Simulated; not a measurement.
# Cl2O8As2Fe4, PBE +U: a self-consistent calculation at fixed positions

Program: an electronic-structure code (development build), plane waves with its own PAW datasets. The cell is a known structure type with other elements put in, at an estimated volume. It was generated, and needn't be a real material.

## Input

Lengths are in Å, energies in eV and positions fractional. Keys for the starting density, mixing and convergence are left out.

```yaml
crystal:
  lattice:
    - [6.86152809, 0.0, 0.0]
    - [0.0, 6.5752983, 0.0]
    - [-0.09614106, 0.0, 4.91782085]
  atoms:
    - { symbol: Cl, position: [0.2414, 0.25, 0.8378] }
    - { symbol: Cl, position: [0.7586, 0.75, 0.1622] }
    - { symbol: O, position: [0.4494, 0.75, 0.6683] }
    - { symbol: O, position: [0.5506, 0.25, 0.3317] }
    - { symbol: As, position: [0.2373, 0.75, 0.5088] }
    - { symbol: As, position: [0.7627, 0.25, 0.4912] }
    - { symbol: O, position: [0.0641, 0.75, 0.7567] }
    - { symbol: O, position: [0.9359, 0.25, 0.2433] }
    - { symbol: O, position: [0.1987, 0.5448, 0.3086] }
    - { symbol: O, position: [0.8013, 0.0448, 0.6914] }
    - { symbol: O, position: [0.8013, 0.4552, 0.6914] }
    - { symbol: O, position: [0.1987, 0.9552, 0.3086] }
    - { symbol: Fe, position: [0.0, 0.0, 0.0], spin: 4.0 }
    - { symbol: Fe, position: [0.0, 0.5, 0.0], spin: 4.0 }
    - { symbol: Fe, position: [0.2736, 0.25, 0.3535], spin: -4.0 }
    - { symbol: Fe, position: [0.7264, 0.75, 0.6465], spin: -4.0 }
kpoints:
  mp_grid: { grid: [3, 3, 4], shift: [0.5, 0.0, 0.0] }
magnetization:
  spin_polarized: true
scf:
  occupations: { method: methfessel_paxton, width: 0.0564 }
hamiltonian:
  pseudopotentials: { kind: paw }
  xc: pbe
  hubbard:
    projectors: all-electron-ortho-atomic
    sites: [{ species: Fe, l: d, u_eff: 3.29 }]
basis:
  ecutwfc: 420
```

## Result

- Free energy: -34325.8098 eV per cell, -2145.3631 eV per atom (its zero depends on the PAW datasets)
- Energy extrapolated to zero smearing: -34325.8098 eV per cell
- Valence electrons: 156
- k-points at the start of the run: 14
- Spin: collinear
- Total spin moment of the cell: about 0.0 μB

Electrons near each atom are the smooth valence density's integral over a sphere (radii in Å: Cl 1.28, O 0.95, As 1.40, Fe 1.40). The spheres may overlap, only waves up to 11 Å⁻¹ are summed, and the values aren't ionic charges. The spin moments are the program's own, from other spheres that don't overlap.

| Atom | Electrons | Spin moment, μB |
|---|---|---|
| Cl 1 | 6.35 | 0.01 |
| Cl 2 | 6.35 | 0.01 |
| O 3 | 5.85 | -0.04 |
| O 4 | 5.85 | -0.04 |
| As 5 | 16.88 | 0.00 |
| As 6 | 16.88 | 0.00 |
| O 7 | 5.82 | 0.03 |
| O 8 | 5.82 | 0.03 |
| O 9 | 5.85 | 0.01 |
| O 10 | 5.85 | 0.01 |
| O 11 | 5.85 | 0.01 |
| O 12 | 5.85 | 0.01 |
| Fe 13 | 15.51 | 3.35 |
| Fe 14 | 15.51 | 3.35 |
| Fe 15 | 15.61 | -3.23 |
| Fe 16 | 15.61 | -3.23 |

Long-wave Fourier components of the smooth valence density, as its integral over the cell times exp(-iG·r), in electrons:

| h k l | d, Å | Re | Im |
|---|---|---|---|
| 1 0 0 | 6.860 | 34.6 | 0.00 |
| 0 0 1 | 4.918 | -20.7 | 0.00 |
| 1 1 0 | 4.747 | 0.16 | 0.00 |
| 1 -1 0 | 4.747 | -0.16 | 0.00 |
| 1 0 -1 | 4.034 | 51.5 | 0.00 |
| 1 0 1 | 3.960 | 7.02 | 0.00 |
| 0 1 1 | 3.938 | -27.4 | 0.00 |
| 0 1 -1 | 3.938 | 27.4 | 0.00 |
| 1 1 -1 | 3.439 | -17.9 | 0.00 |
| 1 -1 -1 | 3.439 | 17.9 | 0.00 |
| 2 0 0 | 3.430 | -28.9 | 0.00 |
| 1 1 1 | 3.393 | -10.0 | 0.00 |
| 1 -1 1 | 3.393 | 10.0 | 0.00 |
| 0 2 0 | 3.288 | -31.2 | 0.00 |

This state isn't known to be the ground state.
